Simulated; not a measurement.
# Ag2Mn2S4, RPBE: a self-consistent calculation at fixed positions

Program: an electronic-structure code (development build), plane waves with its own PAW datasets. The cell is a known structure type with other elements put in, at an estimated volume. It was generated, and needn't be a real material.

## Input

Lengths are in Å, energies in eV and positions fractional. Keys for the starting density, mixing and convergence are left out.

```yaml
crystal:
  lattice:
    - [0.0, 5.58917925, 0.0]
    - [5.58917925, 0.0, 0.0]
    - [2.79458962, 2.79458962, -4.99259776]
  atoms:
    - { symbol: Ag, position: [0.0, 0.0, 0.0] }
    - { symbol: Ag, position: [0.75, 0.25, 0.5] }
    - { symbol: Mn, position: [0.5, 0.5, 0.0] }
    - { symbol: Mn, position: [0.25, 0.75, 0.5] }
    - { symbol: S, position: [0.375, 0.405, 0.75] }
    - { symbol: S, position: [0.595, 0.125, 0.25] }
    - { symbol: S, position: [0.875, 0.845, 0.75] }
    - { symbol: S, position: [0.155, 0.625, 0.25] }
kpoints:
  mp_grid: { grid: [4, 4, 4], shift: [0.0, 0.0, 0.5] }
magnetization:
  spin_polarized: false
scf:
  occupations: { method: cold, width: 0.0761 }
  lower_state_search: "off"
hamiltonian:
  pseudopotentials: { kind: paw }
  xc: rpbe
basis:
  ecutwfc: 420
```

## Result

- Free energy: -26627.0735 eV per cell, -3328.3842 eV per atom (its zero depends on the PAW datasets)
- Energy extrapolated to zero smearing: -26627.0708 eV per cell
- Valence electrons: 92
- k-points at the start of the run: 11
- Spin: not polarised

Electrons near each atom are the smooth valence density's integral over a sphere (radii in Å: Ag 1.40, Mn 1.40, S 1.32). The spheres may overlap, only waves up to 11 Å⁻¹ are summed, and the values aren't ionic charges.

| Atom | Electrons |
|---|---|
| Ag 1 | 18.19 |
| Ag 2 | 18.19 |
| Mn 3 | 14.80 |
| Mn 4 | 14.80 |
| S 5 | 5.53 |
| S 6 | 5.53 |
| S 7 | 5.53 |
| S 8 | 5.53 |

Long-wave Fourier components of the smooth valence density, as its integral over the cell times exp(-iG·r), in electrons:

| h k l | d, Å | Re | Im |
|---|---|---|---|
| 0 1 0 | 4.877 | 2.05 | -2.05 |
| 0 1 1 | 4.877 | 2.05 | 2.05 |
| 1 0 0 | 4.877 | 2.05 | 2.05 |
| 1 0 1 | 4.877 | 2.05 | -2.05 |
| 1 1 2 | 3.099 | 46.9 | -10.8 |
| 1 1 0 | 3.099 | 46.9 | 10.8 |
| 1 -1 1 | 3.099 | 46.9 | 10.8 |
| 1 -1 -1 | 3.099 | 46.9 | -10.8 |
| 0 1 2 | 2.860 | 2.77 | -2.77 |
| 0 1 -1 | 2.860 | 2.77 | 2.77 |
| 1 0 2 | 2.860 | 2.77 | 2.77 |
| 1 0 -1 | 2.860 | 2.77 | -2.77 |
| 0 2 1 | 2.795 | 35.0 | 0.00 |
| 2 0 1 | 2.795 | 35.0 | 0.00 |

This state isn't known to be the ground state.
